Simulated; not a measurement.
# CaO2Rh, BLYP: a self-consistent calculation at fixed positions

Program: an electronic-structure code (development build), plane waves with its own PAW datasets. The cell is a known structure type with other elements put in, then strained and with its atoms displaced. It was generated, and needn't be a real material.

## Input

Lengths are in Å, energies in eV and positions fractional. Keys for the starting density, mixing and convergence are left out.

```yaml
crystal:
  lattice:
    - [3.100576, -0.049126, 0.016079]
    - [-1.592832, 2.794319, -0.018046]
    - [0.055234, -1.865811, 5.419669]
  atoms:
    - { symbol: Ca, position: [0.998788, 0.071929, 0.033672] }
    - { symbol: O, position: [0.206719, 0.473587, 0.694431] }
    - { symbol: O, position: [0.815856, 0.526357, 0.274369] }
    - { symbol: Rh, position: [0.5461, 0.005536, 0.481776] }
kpoints:
  mp_grid: { grid: [7, 7, 4], shift: [0.5, 0.0, 0.0] }
magnetization:
  spin_polarized: false
scf:
  occupations: { method: fermi_dirac }
  lower_state_search: "off"
hamiltonian:
  pseudopotentials: { kind: paw }
  xc: blyp
basis:
  ecutwfc: 420
```

## Result

- Free energy: -9378.3204 eV per cell, -2344.5801 eV per atom (its zero depends on the PAW datasets)
- Energy extrapolated to zero smearing: -9378.2630 eV per cell
- Valence electrons: 39
- k-points at the start of the run: 99
- Spin: not polarised

Electrons near each atom are the smooth valence density's integral over a sphere (radii in Å: Ca 1.40, O 0.95, Rh 1.40). The spheres may overlap, only waves up to 11 Å⁻¹ are summed, and the values aren't ionic charges.

| Atom | Electrons |
|---|---|
| Ca 1 | 8.93 |
| O 2 | 5.67 |
| O 3 | 5.79 |
| Rh 4 | 16.50 |

Long-wave Fourier components of the smooth valence density, as its integral over the cell times exp(-iG·r), in electrons:

| h k l | d, Å | Re | Im |
|---|---|---|---|
| 0 0 1 | 5.413 | -9.32 | -3.61 |
| 0 1 -1 | 2.732 | -3.97 | 0.14 |
| 0 0 2 | 2.706 | 6.92 | -1.35 |
| 1 -1 0 | 2.697 | -6.25 | 4.84 |
| 1 0 0 | 2.636 | -1.35 | 2.58 |
| 0 1 0 | 2.615 | 5.96 | -2.51 |
| 1 -1 1 | 2.607 | 6.81 | -0.27 |
| 1 0 -1 | 2.532 | 5.39 | -1.23 |
| 0 1 -2 | 2.295 | 18.9 | -3.59 |
| 1 -1 -1 | 2.259 | 17.6 | -1.47 |
| 1 0 1 | 2.236 | 17.8 | -2.06 |
| 1 -1 2 | 2.107 | 0.55 | 0.84 |
| 0 1 1 | 2.100 | -1.72 | -2.69 |
| 1 0 -2 | 2.057 | -1.79 | 4.76 |

This state isn't known to be the ground state.
